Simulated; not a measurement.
# F5KCs2Bi, r2SCAN: a self-consistent calculation at fixed positions

Program: an electronic-structure code (development build), plane waves with its own PAW datasets. The cell is a crystal's, with a point defect. It was generated, and needn't be a real material.

## Input

Lengths are in Å, energies in eV and positions fractional. Keys for the starting density, mixing and convergence are left out.

```yaml
crystal:
  lattice:
    - [-0.150597, 4.936364, 4.704488]
    - [4.828661, -0.114873, 4.668764]
    - [4.68535, 4.757328, 0.028438]
  atoms:
    - { symbol: F, position: [0.750701, 0.199754, 0.205489] }
    - { symbol: F, position: [0.221533, 0.794418, 0.258374] }
    - { symbol: F, position: [0.253047, 0.79354, 0.733111] }
    - { symbol: F, position: [0.207431, 0.260975, 0.800299] }
    - { symbol: F, position: [0.748705, 0.789091, 0.253478] }
    - { symbol: K, position: [0.546024, 0.470861, 0.50542] }
    - { symbol: Cs, position: [0.20214, 0.221969, 0.307416] }
    - { symbol: Cs, position: [0.815671, 0.729582, 0.750517] }
    - { symbol: Bi, position: [0.98028, 0.997645, 0.008312] }
kpoints:
  mp_grid: { grid: [3, 3, 4], shift: [0.5, 0.0, 0.0] }
magnetization:
  spin_polarized: false
scf:
  occupations: { method: gaussian, width: 0.2133 }
  lower_state_search: "off"
hamiltonian:
  pseudopotentials: { kind: paw }
  xc: r2scan
basis:
  ecutwfc: 500
```

## Result

- Free energy: -29381.4454 eV per cell, -3264.6050 eV per atom (its zero depends on the PAW datasets)
- Energy extrapolated to zero smearing: -29381.4026 eV per cell
- Valence electrons: 77
- k-points at the start of the run: 19
- Spin: not polarised

Electrons near each atom are the smooth valence density's integral over a sphere (radii in Å: F 0.96, K 1.40, Cs 1.40, Bi 1.40). The spheres may overlap, only waves up to 11 Å⁻¹ are summed, and the values aren't ionic charges.

| Atom | Electrons |
|---|---|
| F 1 | 6.80 |
| F 2 | 6.68 |
| F 3 | 6.71 |
| F 4 | 6.71 |
| F 5 | 6.77 |
| K 6 | 7.85 |
| Cs 7 | 6.68 |
| Cs 8 | 6.68 |
| Bi 9 | 12.93 |

Long-wave Fourier components of the smooth valence density, as its integral over the cell times exp(-iG·r), in electrons:

| h k l | d, Å | Re | Im |
|---|---|---|---|
| 1 0 0 | 5.677 | 12.1 | -3.24 |
| 0 1 0 | 5.621 | 12.0 | 5.27 |
| 1 1 1 | 5.454 | 7.00 | -3.42 |
| 0 0 1 | 5.411 | 5.11 | -6.49 |
| 1 0 1 | 4.897 | 26.2 | 2.47 |
| 0 1 1 | 4.826 | 13.6 | -7.90 |
| 1 1 0 | 4.672 | 13.8 | -0.53 |
| 1 -1 0 | 3.546 | 16.1 | -1.90 |
| 2 1 1 | 3.403 | 13.2 | 1.18 |
| 1 0 -1 | 3.358 | 3.84 | 1.13 |
| 0 1 -1 | 3.358 | 15.0 | 3.22 |
| 1 2 1 | 3.355 | 7.00 | 1.15 |
| 1 1 2 | 3.338 | 16.6 | -9.35 |
| 2 0 1 | 2.998 | -1.07 | 10.5 |

This state isn't known to be the ground state.
